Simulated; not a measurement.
# MgAlC5, a composed functional: a self-consistent calculation at fixed positions

Program: an electronic-structure code (development build), plane waves with its own PAW datasets. The cell is a known structure type with other elements put in, then strained and with its atoms displaced. It was generated, and needn't be a real material.

## Input

Lengths are in Å, energies in eV and positions fractional. Keys for the starting density, mixing and convergence are left out.

```yaml
crystal:
  lattice:
    - [0.071279, -0.008862, 3.344283]
    - [3.39595, -2.807995, 1.752909]
    - [3.297708, 2.775989, -1.60669]
  atoms:
    - { symbol: Mg, position: [0.044298, 0.979686, 0.013062] }
    - { symbol: Al, position: [0.013303, 0.486266, 0.51257] }
    - { symbol: C, position: [0.978383, 0.718633, 0.740626] }
    - { symbol: C, position: [0.011026, 0.266644, 0.265562] }
    - { symbol: C, position: [0.497034, 0.510651, 0.508908] }
    - { symbol: C, position: [0.684689, 0.807835, 0.207271] }
    - { symbol: C, position: [0.281451, 0.237336, 0.818444] }
kpoints:
  mp_grid: { grid: [6, 4, 4], shift: [0.5, 0.5, 0.0] }
magnetization:
  spin_polarized: false
scf:
  occupations: { method: gaussian, width: 0.105 }
  lower_state_search: "off"
hamiltonian:
  pseudopotentials: { kind: paw }
  xc: { exchange: r2scan, correlation: pbe }
basis:
  ecutwfc: 500
```

## Result

- Free energy: -3693.0152 eV per cell, -527.5736 eV per atom (its zero depends on the PAW datasets)
- Energy extrapolated to zero smearing: -3693.0073 eV per cell
- Valence electrons: 33
- k-points at the start of the run: 48
- Spin: not polarised

Electrons near each atom are the smooth valence density's integral over a sphere (radii in Å: Mg 1.40, Al 1.40, C 1.06). The spheres may overlap, only waves up to 11 Å⁻¹ are summed, and the values aren't ionic charges.

| Atom | Electrons |
|---|---|
| Mg 1 | 11.10 |
| Al 2 | 7.51 |
| C 3 | 3.78 |
| C 4 | 3.71 |
| C 5 | 3.76 |
| C 6 | 3.64 |
| C 7 | 3.72 |

Long-wave Fourier components of the smooth valence density, as its integral over the cell times exp(-iG·r), in electrons:

| h k l | d, Å | Re | Im |
|---|---|---|---|
| 0 1 0 | 4.303 | 4.08 | 0.86 |
| 0 0 1 | 4.263 | 5.29 | -0.54 |
| 0 1 1 | 3.344 | 10.9 | -1.18 |
| 1 1 0 | 3.042 | 2.92 | -1.14 |
| 1 0 -1 | 2.939 | 4.24 | -2.04 |
| 1 1 -1 | 2.873 | 8.70 | -0.07 |
| 1 0 0 | 2.860 | 8.30 | -2.08 |
| 0 1 -1 | 2.787 | 10.2 | 2.05 |
| 1 2 0 | 2.226 | 1.65 | -0.26 |
| 1 1 1 | 2.209 | 0.63 | -1.37 |
| 0 2 0 | 2.151 | 2.17 | 1.82 |
| 1 -1 -1 | 2.140 | 1.18 | -2.31 |
| 1 0 -2 | 2.135 | 0.97 | -1.31 |
| 0 0 2 | 2.131 | 2.57 | -0.76 |

This state isn't known to be the ground state.
